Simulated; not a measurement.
# TiCa7F16, r2SCAN +U: a self-consistent calculation at fixed positions

Program: an electronic-structure code (development build), plane waves with its own PAW datasets. The cell is a crystal's, with a point defect. It was generated, and needn't be a real material.

## Input

Lengths are in Å, energies in eV and positions fractional. Keys for the starting density, mixing and convergence are left out.

```yaml
crystal:
  lattice:
    - [0.0, 5.40829917, 5.40829917]
    - [5.40829917, 0.0, 5.40829917]
    - [5.40829917, 5.40829917, 0.0]
  atoms:
    - { symbol: Ti, position: [0.0, 0.0, 0.0], spin: 1.0 }
    - { symbol: Ca, position: [0.0, 0.0, 0.5] }
    - { symbol: Ca, position: [0.0, 0.5, 0.0] }
    - { symbol: Ca, position: [0.0, 0.5, 0.5] }
    - { symbol: Ca, position: [0.5, 0.0, 0.0] }
    - { symbol: Ca, position: [0.5, 0.0, 0.5] }
    - { symbol: Ca, position: [0.5, 0.5, 0.0] }
    - { symbol: Ca, position: [0.5, 0.5, 0.5] }
    - { symbol: F, position: [0.125, 0.125, 0.125] }
    - { symbol: F, position: [0.125, 0.125, 0.625] }
    - { symbol: F, position: [0.125, 0.625, 0.125] }
    - { symbol: F, position: [0.125, 0.625, 0.625] }
    - { symbol: F, position: [0.625, 0.125, 0.125] }
    - { symbol: F, position: [0.625, 0.125, 0.625] }
    - { symbol: F, position: [0.625, 0.625, 0.125] }
    - { symbol: F, position: [0.625, 0.625, 0.625] }
    - { symbol: F, position: [0.375, 0.375, 0.375] }
    - { symbol: F, position: [0.375, 0.375, 0.875] }
    - { symbol: F, position: [0.375, 0.875, 0.375] }
    - { symbol: F, position: [0.375, 0.875, 0.875] }
    - { symbol: F, position: [0.875, 0.375, 0.375] }
    - { symbol: F, position: [0.875, 0.375, 0.875] }
    - { symbol: F, position: [0.875, 0.875, 0.375] }
    - { symbol: F, position: [0.875, 0.875, 0.875] }
kpoints:
  mp_grid: { grid: [3, 3, 3], shift: [0.0, 0.0, 0.0] }
magnetization:
  spin_polarized: true
scf:
  occupations: { method: fermi_dirac }
hamiltonian:
  pseudopotentials: { kind: paw }
  xc: r2scan
  hubbard:
    projectors: all-electron-ortho-atomic
    sites: [{ species: Ti, l: d, u_eff: 2.26 }]
basis:
  ecutwfc: 500
total_charge: 1
```

## Result

- Free energy: -28270.3063 eV per cell, -1177.9294 eV per atom (its zero depends on the PAW datasets)
- Energy extrapolated to zero smearing: -28270.3063 eV per cell
- Valence electrons: 193
- k-points at the start of the run: 14 (the crystal's symmetry wasn't imposed)
- Spin: collinear
- Total spin moment of the cell: about 1.0 μB

Electrons near each atom are the smooth valence density's integral over a sphere (radii in Å: Ti 1.40, Ca 1.40, F 0.96). The spheres may overlap, only waves up to 11 Å⁻¹ are summed, and the values aren't ionic charges. The spin moments are the program's own, from other spheres that don't overlap.

| Atom | Electrons | Spin moment, μB |
|---|---|---|
| Ti 1 | 10.07 | 0.86 |
| Ca 2 | 8.51 | 0.00 |
| Ca 3 | 8.51 | 0.00 |
| Ca 4 | 8.51 | 0.00 |
| Ca 5 | 8.51 | 0.00 |
| Ca 6 | 8.51 | 0.00 |
| Ca 7 | 8.51 | 0.00 |
| Ca 8 | 8.51 | 0.00 |
| F 9 | 6.75 | 0.00 |
| F 10 | 6.75 | 0.00 |
| F 11 | 6.75 | 0.00 |
| F 12 | 6.77 | 0.00 |
| F 13 | 6.75 | 0.00 |
| F 14 | 6.77 | 0.00 |
| F 15 | 6.77 | 0.00 |
| F 16 | 6.77 | 0.00 |
| F 17 | 6.77 | 0.00 |
| F 18 | 6.77 | 0.00 |
| F 19 | 6.77 | 0.00 |
| F 20 | 6.75 | 0.00 |
| F 21 | 6.77 | 0.00 |
| F 22 | 6.75 | 0.00 |
| F 23 | 6.75 | 0.00 |
| F 24 | 6.75 | 0.00 |

Eigenvalues of the Hubbard occupation matrices (spin up; spin down):

- Ti 1 3d: 0.06 0.11 0.14 0.14 0.99; 0.03 0.05 0.11 0.12 0.12

Long-wave Fourier components of the smooth valence density, as its integral over the cell times exp(-iG·r), in electrons:

| h k l | d, Å | Re | Im |
|---|---|---|---|
| 0 0 1 | 6.245 | 1.56 | 0.00 |
| 0 1 0 | 6.245 | 1.56 | 0.00 |
| 1 0 0 | 6.245 | 1.56 | 0.00 |
| 1 1 1 | 6.245 | 1.56 | 0.00 |
| 0 1 1 | 5.408 | 1.70 | 0.00 |
| 1 0 1 | 5.408 | 1.65 | 0.00 |
| 1 1 0 | 5.408 | 1.65 | 0.00 |
| 0 1 -1 | 3.824 | 1.41 | 0.00 |
| 1 0 -1 | 3.824 | 1.49 | 0.00 |
| 1 1 2 | 3.824 | 1.49 | 0.00 |
| 1 2 1 | 3.824 | 1.49 | 0.00 |
| 1 -1 0 | 3.824 | 1.49 | 0.00 |
| 2 1 1 | 3.824 | 1.41 | 0.00 |
| 0 1 2 | 3.261 | 1.61 | 0.00 |

This state isn't known to be the ground state.
